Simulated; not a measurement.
# H3MgK, HSE06: a self-consistent calculation at fixed positions

Program: an electronic-structure code (development build), plane waves with its own PAW datasets. The cell is strained, with displaced atoms. It was generated, and needn't be a real material.

## Input

Lengths are in Å, energies in eV and positions fractional. Keys for the starting density, mixing and convergence are left out.

```yaml
crystal:
  lattice:
    - [3.977551, -0.01989, 0.015032]
    - [-0.01989, 4.003297, 0.001311]
    - [0.015032, 0.001311, 3.949042]
  atoms:
    - { symbol: H, position: [0.001663, 0.5045, 0.465759] }
    - { symbol: H, position: [0.541209, 0.982144, 0.51549] }
    - { symbol: H, position: [0.506439, 0.492543, 0.032558] }
    - { symbol: Mg, position: [0.470132, 0.465291, 0.483195] }
    - { symbol: K, position: [0.049263, 0.028813, 0.009491] }
kpoints:
  mp_grid: { grid: [3, 3, 3], shift: [0, 0, 0] }
magnetization:
  spin_polarized: false
scf:
  occupations: { method: fermi_dirac, width: 0.0472 }
hamiltonian:
  pseudopotentials: { kind: paw }
  xc: hse06
basis:
  ecutwfc: 420
```

## Result

The hybrid ran on the mesh above. Its free energy and density were then corrected to a 5×5×5 mesh, by adding the change that a PBE run showed between the two meshes.

- Free energy: -3511.5731 eV per cell, -702.3146 eV per atom (its zero depends on the PAW datasets)
- Valence electrons: 22
- k-points at the start of the run: 14
- Spin: not polarised

Electrons near each atom are the smooth valence density's integral over a sphere (radii in Å: H 0.66, Mg 1.40, K 1.40). The spheres may overlap, only waves up to 11 Å⁻¹ are summed, and the values aren't ionic charges.

| Atom | Electrons |
|---|---|
| H 1 | 0.67 |
| H 2 | 0.66 |
| H 3 | 0.69 |
| Mg 4 | 9.05 |
| K 5 | 7.89 |

Long-wave Fourier components of the smooth valence density, as its integral over the cell times exp(-iG·r), in electrons:

| h k l | d, Å | Re | Im |
|---|---|---|---|
| 0 1 0 | 4.003 | -2.51 | -2.76 |
| 1 0 0 | 3.977 | -2.72 | -3.12 |
| 0 0 1 | 3.949 | -2.55 | -1.52 |
| 1 -1 0 | 2.836 | 10.9 | -0.61 |
| 1 0 1 | 2.813 | 10.2 | 0.09 |
| 0 1 1 | 2.812 | 10.3 | 1.35 |
| 0 1 -1 | 2.810 | 10.8 | -0.35 |
| 1 1 0 | 2.808 | 9.73 | 0.66 |
| 1 0 -1 | 2.792 | 10.6 | -0.68 |
| 1 -1 1 | 2.309 | -0.78 | -1.52 |
| 1 -1 -1 | 2.298 | -0.65 | 0.39 |
| 1 1 1 | 2.295 | -0.45 | -5.19 |
| 1 1 -1 | 2.282 | -0.80 | -3.42 |
| 0 2 0 | 2.002 | 9.49 | 1.54 |

This state isn't known to be the ground state.
